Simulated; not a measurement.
# Tl2, a composed functional: a self-consistent calculation at fixed positions

Program: an electronic-structure code (development build), plane waves with its own PAW datasets. The cell is a known structure type with other elements put in, at an estimated volume. It was generated, and needn't be a real material.

## Input

Lengths are in Å, energies in eV and positions fractional. Keys for the starting density, mixing and convergence are left out.

```yaml
crystal:
  lattice:
    - [3.32959029, 3.01066794, 0.01601256]
    - [3.33630152, -3.01798956, 0.04759809]
    - [1.11697653, 0.01473823, -3.07167838]
  atoms:
    - { symbol: Tl, position: [0.247092, 0.290281, 0.813473] }
    - { symbol: Tl, position: [0.676119, 0.697905, 0.255976] }
kpoints:
  mp_grid: { grid: [4, 4, 6], shift: [0.0, 0.0, 0.5] }
magnetization:
  spin_polarized: false
scf:
  occupations: { method: cold, width: 0.0393 }
  lower_state_search: "off"
hamiltonian:
  pseudopotentials: { kind: paw }
  xc: { exchange: rpbe, correlation: lda }
basis:
  ecutwfc: 420
```

## Result

- Free energy: -23109.3603 eV per cell, -11554.6801 eV per atom (its zero depends on the PAW datasets)
- Energy extrapolated to zero smearing: -23109.3606 eV per cell
- Valence electrons: 26
- k-points at the start of the run: 48
- Spin: not polarised

Electrons near each atom are the smooth valence density's integral over a sphere (radii in Å: Tl 1.40). The spheres may overlap, only waves up to 11 Å⁻¹ are summed, and the values aren't ionic charges.

| Atom | Electrons |
|---|---|
| Tl 1 | 11.33 |
| Tl 2 | 11.33 |

Long-wave Fourier components of the smooth valence density, as its integral over the cell times exp(-iG·r), in electrons:

| h k l | d, Å | Re | Im |
|---|---|---|---|
| 0 1 0 | 4.363 | -5.36 | -0.20 |
| 1 0 0 | 4.339 | -4.00 | -0.98 |
| 1 1 0 | 3.143 | -12.2 | -3.49 |
| 0 0 1 | 3.082 | 2.49 | -0.55 |
| 1 -1 0 | 3.014 | 13.6 | 2.82 |
| 1 0 1 | 2.852 | 12.0 | 0.28 |
| 0 1 1 | 2.833 | 11.4 | -2.08 |
| 1 1 1 | 2.694 | -7.77 | -0.47 |
| 0 1 -1 | 2.288 | -9.24 | -2.41 |
| 1 0 -1 | 2.271 | -8.50 | -4.20 |
| 0 2 0 | 2.182 | -7.45 | -0.55 |
| 2 0 0 | 2.170 | -7.06 | -3.70 |
| 1 -1 1 | 2.166 | 0.97 | -0.01 |
| 1 -1 -1 | 2.144 | 1.91 | 0.86 |

This state isn't known to be the ground state.
